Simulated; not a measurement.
# H2BaSb2, PBE: a self-consistent calculation at fixed positions

Program: an electronic-structure code (development build), plane waves with its own PAW datasets. The cell is a known structure type with other elements put in, at an estimated volume. It was generated, and needn't be a real material.

## Input

Lengths are in Å, energies in eV and positions fractional. Keys for the starting density, mixing and convergence are left out.

```yaml
crystal:
  lattice:
    - [2.465637, 4.270605, 0.0]
    - [-2.465637, 4.270605, 0.0]
    - [0.0, 0.0, 5.334718]
  atoms:
    - { symbol: H, position: [0.3333, 0.3334, 0.1232] }
    - { symbol: H, position: [0.6667, 0.6666, 0.8768] }
    - { symbol: Ba, position: [0.0, 0.0, 0.0] }
    - { symbol: Sb, position: [0.3333, 0.3334, 0.468] }
    - { symbol: Sb, position: [0.6667, 0.6666, 0.532] }
kpoints:
  mp_grid: { grid: [4, 4, 4], shift: [0.0, 0.0, 0.0] }
magnetization:
  spin_polarized: false
scf:
  occupations: { method: fermi_dirac, width: 0.0475 }
  lower_state_search: "off"
hamiltonian:
  pseudopotentials: { kind: paw }
  xc: pbe
basis:
  ecutwfc: 420
```

## Result

- Free energy: -18949.7779 eV per cell, -3789.9556 eV per atom (its zero depends on the PAW datasets)
- Energy extrapolated to zero smearing: -18949.7663 eV per cell
- Valence electrons: 42
- k-points at the start of the run: 24
- Spin: not polarised

Electrons near each atom are the smooth valence density's integral over a sphere (radii in Å: H 0.66, Ba 1.40, Sb 1.40). The spheres may overlap, only waves up to 11 Å⁻¹ are summed, and the values aren't ionic charges.

| Atom | Electrons |
|---|---|
| H 1 | 0.64 |
| H 2 | 0.64 |
| Ba 3 | 7.35 |
| Sb 4 | 13.21 |
| Sb 5 | 13.21 |

Long-wave Fourier components of the smooth valence density, as its integral over the cell times exp(-iG·r), in electrons:

| h k l | d, Å | Re | Im |
|---|---|---|---|
| 0 0 1 | 5.335 | -16.2 | 0.00 |
| 0 1 0 | 4.271 | -6.55 | 0.00 |
| 1 0 0 | 4.271 | -6.54 | 0.00 |
| 1 1 0 | 4.271 | -6.54 | 0.00 |
| 0 1 1 | 3.334 | 8.79 | 0.00 |
| 0 1 -1 | 3.334 | 17.0 | 0.00 |
| 1 0 1 | 3.334 | 8.78 | 0.00 |
| 1 0 -1 | 3.334 | 17.0 | 0.00 |
| 1 1 1 | 3.334 | 17.0 | 0.00 |
| 1 1 -1 | 3.334 | 8.78 | 0.00 |
| 0 0 2 | 2.667 | 17.6 | 0.00 |
| 1 2 0 | 2.466 | 18.2 | 0.00 |
| 1 -1 0 | 2.466 | 18.2 | 0.00 |
| 2 1 0 | 2.466 | 18.2 | 0.00 |

This state isn't known to be the ground state.
